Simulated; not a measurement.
# Ag4As2K2O8, PBE: a self-consistent calculation at fixed positions

Program: an electronic-structure code (development build), plane waves with its own PAW datasets. The cell is strained, with displaced atoms. It was generated, and needn't be a real material.

## Input

Lengths are in Å, energies in eV and positions fractional. Keys for the starting density, mixing and convergence are left out.

```yaml
crystal:
  lattice:
    - [0.064319, 5.856888, 6.945936]
    - [2.915434, -2.905346, 3.480522]
    - [2.82016, 2.889868, -3.414003]
  atoms:
    - { symbol: Ag, position: [0.142677, 0.620923, 0.378934] }
    - { symbol: Ag, position: [0.624713, 0.151266, 0.878862] }
    - { symbol: Ag, position: [0.386099, 0.836205, 0.173867] }
    - { symbol: Ag, position: [0.870862, 0.352645, 0.640437] }
    - { symbol: As, position: [0.008203, 0.008768, 0.034098] }
    - { symbol: As, position: [0.47967, 0.507699, 0.49171] }
    - { symbol: K, position: [0.249301, 0.237334, 0.727991] }
    - { symbol: K, position: [0.75005, 0.797827, 0.250577] }
    - { symbol: O, position: [0.033889, 0.661005, 0.972374] }
    - { symbol: O, position: [0.511321, 0.170966, 0.4699] }
    - { symbol: O, position: [0.157889, 0.117438, 0.178323] }
    - { symbol: O, position: [0.618764, 0.656672, 0.689285] }
    - { symbol: O, position: [0.351842, 0.69919, 0.617244] }
    - { symbol: O, position: [0.845327, 0.171703, 0.20432] }
    - { symbol: O, position: [0.500608, 0.515252, 0.170412] }
    - { symbol: O, position: [0.978138, 0.997751, 0.700473] }
kpoints:
  mp_grid: { grid: [2, 4, 4], shift: [0.5, 0.0, 0.0] }
magnetization:
  spin_polarized: false
scf:
  occupations: { method: fermi_dirac }
  lower_state_search: "off"
hamiltonian:
  pseudopotentials: { kind: paw }
  xc: pbe
basis:
  ecutwfc: 420
```

## Result

- Free energy: -47680.5511 eV per cell, -2980.0344 eV per atom (its zero depends on the PAW datasets)
- Energy extrapolated to zero smearing: -47680.5472 eV per cell
- Valence electrons: 172
- k-points at the start of the run: 16
- Spin: not polarised

Electrons near each atom are the smooth valence density's integral over a sphere (radii in Å: Ag 1.40, As 1.40, K 1.40, O 0.95). The spheres may overlap, only waves up to 11 Å⁻¹ are summed, and the values aren't ionic charges.

| Atom | Electrons |
|---|---|
| Ag 1 | 18.03 |
| Ag 2 | 17.98 |
| Ag 3 | 18.38 |
| Ag 4 | 18.12 |
| As 5 | 17.06 |
| As 6 | 17.99 |
| K 7 | 7.89 |
| K 8 | 7.93 |
| O 9 | 5.70 |
| O 10 | 5.72 |
| O 11 | 5.96 |
| O 12 | 5.85 |
| O 13 | 6.15 |
| O 14 | 5.73 |
| O 15 | 5.84 |
| O 16 | 5.74 |

Long-wave Fourier components of the smooth valence density, as its integral over the cell times exp(-iG·r), in electrons:

| h k l | d, Å | Re | Im |
|---|---|---|---|
| 1 0 0 | 8.952 | -4.03 | -3.33 |
| 0 1 0 | 4.859 | 0.51 | 0.33 |
| 0 0 1 | 4.775 | -5.21 | -6.11 |
| 2 0 0 | 4.476 | 23.5 | 0.16 |
| 1 1 0 | 4.466 | 35.2 | -1.39 |
| 0 1 -1 | 4.437 | 9.27 | 2.54 |
| 1 0 -1 | 4.366 | 29.6 | 3.24 |
| 1 1 -1 | 4.276 | -0.09 | 5.04 |
| 1 -1 0 | 4.098 | -15.2 | 11.2 |
| 1 0 1 | 4.076 | -12.8 | 8.60 |
| 1 -1 1 | 3.731 | 10.7 | -6.95 |
| 2 1 0 | 3.474 | -1.64 | 1.04 |
| 2 1 -1 | 3.459 | -24.8 | -4.94 |
| 2 0 -1 | 3.409 | 2.17 | -10.6 |

This state isn't known to be the ground state.
